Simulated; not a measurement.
# Na2FeCl2O6, a composed functional: a self-consistent calculation at fixed positions

Program: an electronic-structure code (development build), plane waves with its own PAW datasets. The cell is a known structure type with other elements put in, at an estimated volume. It was generated, and needn't be a real material.

## Input

Lengths are in Å, energies in eV and positions fractional. Keys for the starting density, mixing and convergence are left out.

```yaml
crystal:
  lattice:
    - [2.67214059, 4.62828187, 0.0]
    - [-2.67214059, 4.62828187, 0.0]
    - [0.0, -3.0855176, 5.91480003]
  atoms:
    - { symbol: Na, position: [0.20144, 0.20144, 0.60432] }
    - { symbol: Na, position: [0.79856, 0.79856, 0.39568] }
    - { symbol: Fe, position: [0.0, 0.0, 0.0] }
    - { symbol: Cl, position: [0.59049, 0.59049, 0.77147] }
    - { symbol: Cl, position: [0.40951, 0.40951, 0.22853] }
    - { symbol: O, position: [0.79945, 0.29894, 0.76823] }
    - { symbol: O, position: [0.66984, 0.79945, 0.76823] }
    - { symbol: O, position: [0.29894, 0.66984, 0.76823] }
    - { symbol: O, position: [0.20055, 0.70106, 0.23177] }
    - { symbol: O, position: [0.33016, 0.20055, 0.23177] }
    - { symbol: O, position: [0.70106, 0.33016, 0.23177] }
kpoints:
  mp_grid: { grid: [4, 4, 3], shift: [0.0, 0.0, 0.0] }
magnetization:
  spin_polarized: false
scf:
  occupations: { method: fermi_dirac }
  lower_state_search: "off"
hamiltonian:
  pseudopotentials: { kind: paw }
  xc:
    exchange: { pbe: { weight: 1.0, kappa: 0.846, mu: 0.1082 } }
    correlation: lyp
basis:
  ecutwfc: 420
```

## Result

- Free energy: -12827.2419 eV per cell, -1166.1129 eV per atom (its zero depends on the PAW datasets)
- Energy extrapolated to zero smearing: -12827.1250 eV per cell
- Valence electrons: 84
- k-points at the start of the run: 26
- Spin: not polarised

Electrons near each atom are the smooth valence density's integral over a sphere (radii in Å: Na 1.40, Fe 1.40, Cl 1.28, O 0.95). The spheres may overlap, only waves up to 11 Å⁻¹ are summed, and the values aren't ionic charges.

| Atom | Electrons |
|---|---|
| Na 1 | 8.22 |
| Na 2 | 8.22 |
| Fe 3 | 15.28 |
| Cl 4 | 10.67 |
| Cl 5 | 10.67 |
| O 6 | 6.06 |
| O 7 | 6.06 |
| O 8 | 6.06 |
| O 9 | 6.06 |
| O 10 | 6.06 |
| O 11 | 6.06 |

Long-wave Fourier components of the smooth valence density, as its integral over the cell times exp(-iG·r), in electrons:

| h k l | d, Å | Re | Im |
|---|---|---|---|
| 0 0 1 | 5.915 | 7.07 | 0.00 |
| 0 1 0 | 4.478 | 4.84 | 0.00 |
| 1 0 0 | 4.478 | 4.84 | 0.00 |
| 1 1 -1 | 4.478 | 4.84 | 0.00 |
| 0 1 -1 | 4.104 | 13.2 | 0.00 |
| 1 0 -1 | 4.104 | 13.2 | 0.00 |
| 1 1 0 | 4.104 | 13.2 | 0.00 |
| 0 1 1 | 3.203 | 3.53 | 0.00 |
| 1 0 1 | 3.203 | 3.53 | 0.00 |
| 1 1 -2 | 3.203 | 3.53 | 0.00 |
| 0 0 2 | 2.957 | -16.4 | 0.00 |
| 0 1 -2 | 2.816 | 34.9 | 0.00 |
| 1 0 -2 | 2.816 | 34.9 | 0.00 |
| 1 1 1 | 2.816 | 34.9 | 0.00 |

This state isn't known to be the ground state.
